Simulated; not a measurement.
# Er6As6, PBEsol: a self-consistent calculation at fixed positions

Program: an electronic-structure code (development build), plane waves with its own PAW datasets. The cell is a known structure type with other elements put in, at an estimated volume. It was generated, and needn't be a real material.

## Input

Lengths are in Å, energies in eV and positions fractional. Keys for the starting density, mixing and convergence are left out.

```yaml
crystal:
  lattice:
    - [3.925762, 6.799617, 0.0]
    - [-3.925762, 6.799617, 0.0]
    - [0.0, 0.0, 5.90758]
  atoms:
    - { symbol: Er, position: [0.685, 0.315, 0.5] }
    - { symbol: Er, position: [0.315, 0.0, 0.5] }
    - { symbol: Er, position: [0.0, 0.685, 0.5] }
    - { symbol: As, position: [0.0, 0.0, 0.3] }
    - { symbol: As, position: [0.0, 0.0, 0.7] }
    - { symbol: Er, position: [0.35, 0.65, 0.0] }
    - { symbol: Er, position: [0.65, 0.0, 0.0] }
    - { symbol: Er, position: [0.0, 0.35, 0.0] }
    - { symbol: As, position: [0.3333, 0.3334, 0.199] }
    - { symbol: As, position: [0.3334, 0.3333, 0.801] }
    - { symbol: As, position: [0.6667, 0.6666, 0.199] }
    - { symbol: As, position: [0.6667, 0.6667, 0.801] }
kpoints:
  mp_grid: { grid: [3, 3, 3], shift: [0.0, 0.0, 0.0] }
magnetization:
  spin_polarized: false
scf:
  occupations: { method: fermi_dirac, width: 0.0409 }
  lower_state_search: "off"
hamiltonian:
  pseudopotentials: { kind: paw }
  xc: pbesol
basis:
  ecutwfc: 420
```

## Result

- Free energy: -100723.2533 eV per cell, -8393.6044 eV per atom (its zero depends on the PAW datasets)
- Energy extrapolated to zero smearing: -100722.7078 eV per cell
- Valence electrons: 222
- k-points at the start of the run: 10
- Spin: not polarised

Electrons near each atom are the smooth valence density's integral over a sphere (radii in Å: Er 1.40, As 1.40). The spheres may overlap, only waves up to 11 Å⁻¹ are summed, and the values aren't ionic charges.

| Atom | Electrons |
|---|---|
| Er 1 | 20.02 |
| Er 2 | 20.02 |
| Er 3 | 20.02 |
| As 4 | 14.31 |
| As 5 | 14.31 |
| Er 6 | 20.07 |
| Er 7 | 20.07 |
| Er 8 | 20.07 |
| As 9 | 14.27 |
| As 10 | 14.27 |
| As 11 | 14.27 |
| As 12 | 14.27 |

Long-wave Fourier components of the smooth valence density, as the integral over the cell of the density times exp(-iG·r), in electrons:

| h k l | d, Å | Re | Im |
|---|---|---|---|
| 0 1 0 | 6.800 | 0.60 | 0.00 |
| 1 1 0 | 6.800 | 0.60 | 0.00 |
| 1 0 0 | 6.800 | 0.60 | 0.00 |
| 0 0 1 | 5.908 | 8.62 | 0.00 |
| 0 1 1 | 4.460 | -22.2 | 0.01 |
| 0 1 -1 | 4.460 | -22.2 | -0.01 |
| 1 0 1 | 4.460 | -22.2 | -0.01 |
| 1 0 -1 | 4.460 | -22.2 | 0.01 |
| 1 1 1 | 4.460 | -22.2 | -0.01 |
| 1 1 -1 | 4.460 | -22.2 | 0.01 |
| 1 2 0 | 3.926 | 20.4 | 0.12 |
| 1 -1 0 | 3.926 | 20.4 | 0.12 |
| 2 1 0 | 3.926 | 20.4 | -0.14 |
| 0 2 0 | 3.400 | 0.24 | 0.00 |

This state isn't known to be the ground state. Spin polarisation was switched off, and a magnetic state may lie much lower.
